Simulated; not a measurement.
# Ba2Te2, r2SCAN: a self-consistent calculation at fixed positions

Program: an electronic-structure code (development build), plane waves with its own PAW datasets. The cell is disordered. It was generated, and needn't be a real material.

## Input

Lengths are in Å, energies in eV and positions fractional. Keys for the starting density, mixing and convergence are left out.

```yaml
crystal:
  lattice:
    - [5.807545, 0.131186, -0.24857]
    - [0.030582, 5.22775, 0.314345]
    - [0.042949, 0.537769, 5.39755]
  atoms:
    - { symbol: Ba, position: [0.6989, 0.789671, 0.488705] }
    - { symbol: Ba, position: [0.246329, 0.619051, 0.99789] }
    - { symbol: Te, position: [0.867551, 0.140099, 0.941811] }
    - { symbol: Te, position: [0.177442, 0.167106, 0.518585] }
kpoints:
  mp_grid: { grid: [3, 4, 4], shift: [0.0, 0.5, 0.0] }
magnetization:
  spin_polarized: false
scf:
  occupations: { method: fermi_dirac }
  lower_state_search: "off"
hamiltonian:
  pseudopotentials: { kind: paw }
  xc: r2scan
basis:
  ecutwfc: 500
```

## Result

- Free energy: -25923.3126 eV per cell, -6480.8281 eV per atom (its zero depends on the PAW datasets)
- Energy extrapolated to zero smearing: -25923.2876 eV per cell
- Valence electrons: 52
- k-points at the start of the run: 24
- Spin: not polarised

Electrons near each atom are the smooth valence density's integral over a sphere (radii in Å: Ba 1.40, Te 1.40). The spheres may overlap, only waves up to 11 Å⁻¹ are summed, and the values aren't ionic charges.

| Atom | Electrons |
|---|---|
| Ba 1 | 7.36 |
| Ba 2 | 7.35 |
| Te 3 | 14.21 |
| Te 4 | 14.18 |

Long-wave Fourier components of the smooth valence density, as its integral over the cell times exp(-iG·r), in electrons:

| h k l | d, Å | Re | Im |
|---|---|---|---|
| 1 0 0 | 5.808 | 13.2 | -2.54 |
| 0 0 1 | 5.352 | -0.75 | 5.91 |
| 0 1 0 | 5.168 | 12.0 | -11.1 |
| 0 1 1 | 4.056 | 0.74 | 3.35 |
| 1 0 -1 | 4.011 | 5.50 | 5.02 |
| 1 1 0 | 3.923 | 3.28 | -6.52 |
| 1 0 1 | 3.865 | 2.44 | 11.9 |
| 1 -1 0 | 3.802 | 10.3 | 16.4 |
| 0 1 -1 | 3.453 | -7.22 | -2.63 |
| 1 -1 -1 | 3.330 | -14.4 | 10.5 |
| 1 1 1 | 3.320 | 23.1 | 14.6 |
| 1 1 -1 | 3.028 | 18.8 | 7.18 |
| 1 -1 1 | 2.911 | -18.2 | 9.93 |
| 2 0 0 | 2.904 | -12.4 | -0.15 |

This state isn't known to be the ground state.
